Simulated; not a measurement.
# Pd, CAM-B3LYP: a self-consistent calculation at fixed positions

Program: an electronic-structure code (development build), plane waves with its own PAW datasets. The system is an isolated atom, molecule or cluster in a periodic box.

## Input

Lengths are in Å, energies in eV and positions fractional. Keys for the starting density, mixing and convergence are left out.

```yaml
crystal:
  lattice:
    - [10.327517, 0.0, 0.0]
    - [0.0, 10.327517, 0.0]
    - [0.0, 0.0, 10.327517]
  atoms:
    - { symbol: Pd, position: [0.5, 0.5, 0.5], spin: 2.0 }
kpoints:
  mp_grid: { grid: [1, 1, 1], shift: [0, 0, 0] }
magnetization:
  spin_polarized: true
scf:
  occupations: { method: gaussian, width: 0.0193 }
hamiltonian:
  pseudopotentials: { kind: paw }
  xc: cam_b3lyp
basis:
  ecutwfc: 420
```

## Result

- Free energy: -6987.8924 eV per cell, -6987.8924 eV per atom (its zero depends on the PAW datasets)
- Energy extrapolated to zero smearing: -6987.8924 eV per cell
- Valence electrons: 18
- k-points at the start of the run: 1
- Spin: collinear, with every site's spin moment under 0.01 μB

Electrons near each atom are the smooth valence density's integral over a sphere (radii in Å: Pd 1.40). The spheres may overlap, only waves up to 11 Å⁻¹ are summed, and the values aren't ionic charges.

| Atom | Electrons |
|---|---|
| Pd 1 | 17.03 |

Long-wave Fourier components of the smooth valence density, as its integral over the cell times exp(-iG·r), in electrons:

| h k l | d, Å | Re | Im |
|---|---|---|---|
| 0 0 1 | 10.328 | -17.3 | 0.00 |
| 0 1 0 | 10.328 | -17.3 | 0.00 |
| 1 0 0 | 10.328 | -17.3 | 0.00 |
| 0 1 1 | 7.303 | 16.7 | 0.00 |
| 0 1 -1 | 7.303 | 16.7 | 0.00 |
| 1 0 1 | 7.303 | 16.7 | 0.00 |
| 1 0 -1 | 7.303 | 16.7 | 0.00 |
| 1 1 0 | 7.303 | 16.7 | 0.00 |
| 1 -1 0 | 7.303 | 16.7 | 0.00 |
| 1 1 1 | 5.963 | -16.0 | 0.00 |
| 1 1 -1 | 5.963 | -16.0 | 0.00 |
| 1 -1 1 | 5.963 | -16.0 | 0.00 |
| 1 -1 -1 | 5.963 | -16.0 | 0.00 |
| 0 0 2 | 5.164 | 15.5 | 0.00 |

This state isn't known to be the ground state.
